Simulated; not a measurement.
# TlIO4, a composed functional: a self-consistent calculation at fixed positions

Program: an electronic-structure code (development build), plane waves with its own PAW datasets. The cell is a known structure type with other elements put in, at an estimated volume. It was generated, and needn't be a real material.

## Input

Lengths are in Å, energies in eV and positions fractional. Keys for the starting density, mixing and convergence are left out.

```yaml
crystal:
  lattice:
    - [0.0, 4.008704, 4.008704]
    - [4.008704, 0.0, 4.008704]
    - [4.008704, 4.008704, 0.0]
  atoms:
    - { symbol: Tl, position: [0.5, 0.5, 0.5] }
    - { symbol: I, position: [0.0, 0.0, 0.0] }
    - { symbol: O, position: [0.127, 0.127, 0.127] }
    - { symbol: O, position: [0.619, 0.127, 0.127] }
    - { symbol: O, position: [0.127, 0.127, 0.619] }
    - { symbol: O, position: [0.127, 0.619, 0.127] }
kpoints:
  mp_grid: { grid: [2, 2, 2], shift: [0, 0, 0] }
magnetization:
  spin_polarized: false
scf:
  occupations: { method: gaussian, width: 0.0124 }
hamiltonian:
  pseudopotentials: { kind: paw }
  xc: { preset: r2scan0, exx: 0.069 }
basis:
  ecutwfc: 500
```

## Result

The hybrid ran on the mesh above. Its free energy and density were then corrected to a 4×4×4 mesh, by adding the change that an r2SCAN run showed between the two meshes.

- Free energy: -21250.4321 eV per cell, -3541.7387 eV per atom (its zero depends on the PAW datasets)
- Valence electrons: 54
- k-points at the start of the run: 3
- Spin: not polarised

Electrons near each atom are the smooth valence density's integral over a sphere (radii in Å: Tl 1.40, I 1.40, O 0.95). The spheres may overlap, only waves up to 11 Å⁻¹ are summed, and the values aren't ionic charges.

| Atom | Electrons |
|---|---|
| Tl 1 | 11.06 |
| I 2 | 16.96 |
| O 3 | 5.73 |
| O 4 | 5.73 |
| O 5 | 5.73 |
| O 6 | 5.73 |

Long-wave Fourier components of the smooth valence density, as its integral over the cell times exp(-iG·r), in electrons:

| h k l | d, Å | Re | Im |
|---|---|---|---|
| 0 0 1 | 4.629 | 10.6 | -8.02 |
| 0 1 0 | 4.629 | 10.6 | -8.02 |
| 1 0 0 | 4.629 | 10.6 | -8.02 |
| 1 1 1 | 4.629 | 10.6 | 8.02 |
| 0 1 1 | 4.009 | 20.2 | 0.00 |
| 1 0 1 | 4.009 | 20.2 | 0.00 |
| 1 1 0 | 4.009 | 20.2 | 0.00 |
| 0 1 -1 | 2.835 | 15.7 | 0.00 |
| 1 0 -1 | 2.835 | 15.7 | 0.00 |
| 1 1 2 | 2.835 | 15.7 | 0.00 |
| 1 2 1 | 2.835 | 15.7 | 0.00 |
| 1 -1 0 | 2.835 | 15.7 | 0.00 |
| 2 1 1 | 2.835 | 15.7 | 0.00 |
| 0 1 2 | 2.417 | -2.67 | -5.37 |

This state isn't known to be the ground state.
